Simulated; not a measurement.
# IrMn2Na3O6, PBE: a self-consistent calculation at fixed positions

Program: an electronic-structure code (development build), plane waves with its own PAW datasets. The cell is a known structure type with other elements put in, then strained and with its atoms displaced. It was generated, and needn't be a real material.

## Input

Lengths are in Å, energies in eV and positions fractional. Keys for the starting density, mixing and convergence are left out.

```yaml
crystal:
  lattice:
    - [2.671918, 4.559099, 0.004178]
    - [2.667344, -4.556451, -0.004022]
    - [1.829976, -0.003575, -5.006152]
  symmetry: { detect: false, time_reversal: true }
  atoms:
    - { symbol: Ir, position: [0.976871, 0.001356, 0.987579], spin: 1.0 }
    - { symbol: Mn, position: [0.685502, 0.331902, 0.010685], spin: 4.5 }
    - { symbol: Mn, position: [0.30645, 0.630105, 0.012932], spin: 4.5 }
    - { symbol: Na, position: [0.490519, 0.4991, 0.518561] }
    - { symbol: Na, position: [0.811186, 0.148559, 0.488696] }
    - { symbol: Na, position: [0.139155, 0.814388, 0.551298] }
    - { symbol: O, position: [0.626334, 0.952796, 0.233469] }
    - { symbol: O, position: [0.051458, 0.34971, 0.811885] }
    - { symbol: O, position: [0.36566, 0.086943, 0.747757] }
    - { symbol: O, position: [0.945264, 0.619909, 0.216153] }
    - { symbol: O, position: [0.772669, 0.773226, 0.81752] }
    - { symbol: O, position: [0.190724, 0.226982, 0.226689] }
kpoints:
  mp_grid: { grid: [4, 4, 4], shift: [0.5, 0.0, 0.5] }
magnetization:
  spin_polarized: true
scf:
  occupations: { method: fermi_dirac, width: 0.0127 }
  lower_state_search: standard
hamiltonian:
  pseudopotentials: { kind: paw }
  xc: pbe
basis:
  ecutwfc: 420
```

## Result

- Free energy: -27593.3858 eV per cell, -2299.4488 eV per atom (its zero depends on the PAW datasets)
- Energy extrapolated to zero smearing: -27593.3847 eV per cell
- Valence electrons: 110
- k-points at the start of the run: 32
- Spin: collinear
- Total spin moment of the cell: about 0.0 μB

Electrons near each atom are the smooth valence density's integral over a sphere (radii in Å: Ir 1.40, Mn 1.40, Na 1.40, O 0.95). The spheres may overlap, only waves up to 11 Å⁻¹ are summed, and the values aren't ionic charges. The spin moments are the program's own, from other spheres that don't overlap.

| Atom | Electrons | Spin moment, μB |
|---|---|---|
| Ir 1 | 17.83 | -0.02 |
| Mn 2 | 14.58 | 3.52 |
| Mn 3 | 14.62 | -3.44 |
| Na 4 | 8.78 | 0.00 |
| Na 5 | 9.04 | 0.00 |
| Na 6 | 8.93 | 0.00 |
| O 7 | 5.79 | 0.01 |
| O 8 | 5.98 | -0.03 |
| O 9 | 5.72 | 0.00 |
| O 10 | 5.73 | 0.03 |
| O 11 | 5.97 | 0.00 |
| O 12 | 5.74 | -0.04 |

Long-wave Fourier components of the smooth valence density, as its integral over the cell times exp(-iG·r), in electrons:

| h k l | d, Å | Re | Im |
|---|---|---|---|
| 0 0 1 | 5.006 | 22.7 | 1.22 |
| 1 -1 0 | 4.558 | 3.04 | 4.30 |
| 1 0 0 | 4.397 | 9.12 | 2.54 |
| 0 1 0 | 4.391 | 2.58 | -2.96 |
| 0 1 1 | 3.942 | -3.39 | 0.58 |
| 1 0 1 | 3.942 | 9.77 | 2.79 |
| 1 -1 -1 | 3.373 | -3.91 | 0.18 |
| 1 -1 1 | 3.367 | 4.37 | 7.47 |
| 1 0 -1 | 2.900 | 1.54 | 1.03 |
| 0 1 -1 | 2.897 | -2.53 | -3.02 |
| 1 1 1 | 2.633 | 7.58 | 1.66 |
| 2 -1 0 | 2.600 | 6.71 | -1.92 |
| 1 -2 0 | 2.597 | 5.44 | -1.10 |
| 0 1 2 | 2.527 | -3.26 | 2.42 |

This state isn't known to be the ground state.
